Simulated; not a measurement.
# S4Cu2Sc2, PBEsol +U: a self-consistent calculation at fixed positions

Program: an electronic-structure code (development build), plane waves with its own PAW datasets. The cell is strained, with displaced atoms. It was generated, and needn't be a real material.

## Input

Lengths are in Å, energies in eV and positions fractional. Keys for the starting density, mixing and convergence are left out.

```yaml
crystal:
  lattice:
    - [5.734271, 3.314964, 0.005408]
    - [-1.792735, 3.10939, 0.008932]
    - [-0.002878, 0.015185, 6.307301]
  atoms:
    - { symbol: S, position: [0.175568, 0.518163, 0.778718] }
    - { symbol: S, position: [0.659109, 0.956077, 0.810219] }
    - { symbol: S, position: [0.332701, 0.064874, 0.252289] }
    - { symbol: S, position: [0.816297, 0.489426, 0.233972] }
    - { symbol: Cu, position: [0.180054, 0.49082, 0.398408], spin: 1, spin_axis: [-0.02702, -0.89788, 0.43942] }
    - { symbol: Cu, position: [0.671642, 0.003675, 0.405982], spin: 1, spin_axis: [-0.7746, -0.43288, -0.46109] }
    - { symbol: Sc, position: [0.01108, 0.989127, 0.9848] }
    - { symbol: Sc, position: [0.507887, 0.419465, 0.002105] }
kpoints:
  mp_grid: { grid: [3, 5, 3], shift: [0.0, 0.0, 0.5] }
magnetization:
  noncollinear: true
  spin_orbit: false
scf:
  occupations: { method: cold, width: 0.0111 }
hamiltonian:
  pseudopotentials: { kind: paw }
  xc: pbesol
  hubbard:
    projectors: all-electron-ortho-atomic
    sites: [{ species: Cu, l: d, u_eff: 1.95 }]
basis:
  ecutwfc: 420
```

## Result

- Free energy: -20948.8202 eV per cell, -2618.6025 eV per atom (its zero depends on the PAW datasets)
- Energy extrapolated to zero smearing: -20948.8202 eV per cell
- Valence electrons: 84
- k-points at the start of the run: 45
- Spin: spinor wavefunctions, with every site's spin moment under 0.01 μB

Electrons near each atom are the smooth valence density's integral over a sphere (radii in Å: S 1.32, Cu 1.40, Sc 1.40). The spheres may overlap, only waves up to 11 Å⁻¹ are summed, and the values aren't ionic charges.

| Atom | Electrons |
|---|---|
| S 1 | 5.43 |
| S 2 | 5.49 |
| S 3 | 5.68 |
| S 4 | 5.49 |
| Cu 5 | 18.73 |
| Cu 6 | 18.54 |
| Sc 7 | 9.58 |
| Sc 8 | 9.91 |

Eigenvalues of the Hubbard occupation matrices (spin and orbital together):

- Cu 5 3d: 0.96 0.96 0.98 0.98 0.98 0.98 0.99 0.99 0.99 0.99
- Cu 6 3d: 0.98 0.98 0.98 0.98 0.98 0.98 0.99 0.99 0.99 0.99

Long-wave Fourier components of the smooth valence density, as the integral over the cell of the density times exp(-iG·r), in electrons:

| h k l | d, Å | Re | Im |
|---|---|---|---|
| 1 0 0 | 6.623 | -1.82 | -0.62 |
| 0 0 1 | 6.307 | -7.08 | -20.0 |
| 1 0 1 | 4.571 | 0.30 | 2.07 |
| 1 0 -1 | 4.564 | 0.61 | -0.37 |
| 0 1 0 | 3.589 | 0.49 | -4.62 |
| 2 0 0 | 3.312 | -11.4 | -26.3 |
| 1 1 0 | 3.157 | -7.88 | 29.4 |
| 1 -1 0 | 3.154 | -4.91 | 22.1 |
| 0 0 2 | 3.154 | 12.5 | 31.6 |
| 0 1 1 | 3.126 | -2.69 | -0.18 |
| 0 1 -1 | 3.113 | 3.66 | -2.63 |
| 2 0 1 | 2.934 | 20.4 | 27.2 |
| 2 0 -1 | 2.930 | 30.3 | 5.27 |
| 1 0 2 | 2.849 | -0.10 | 1.57 |

This state isn't known to be the ground state.
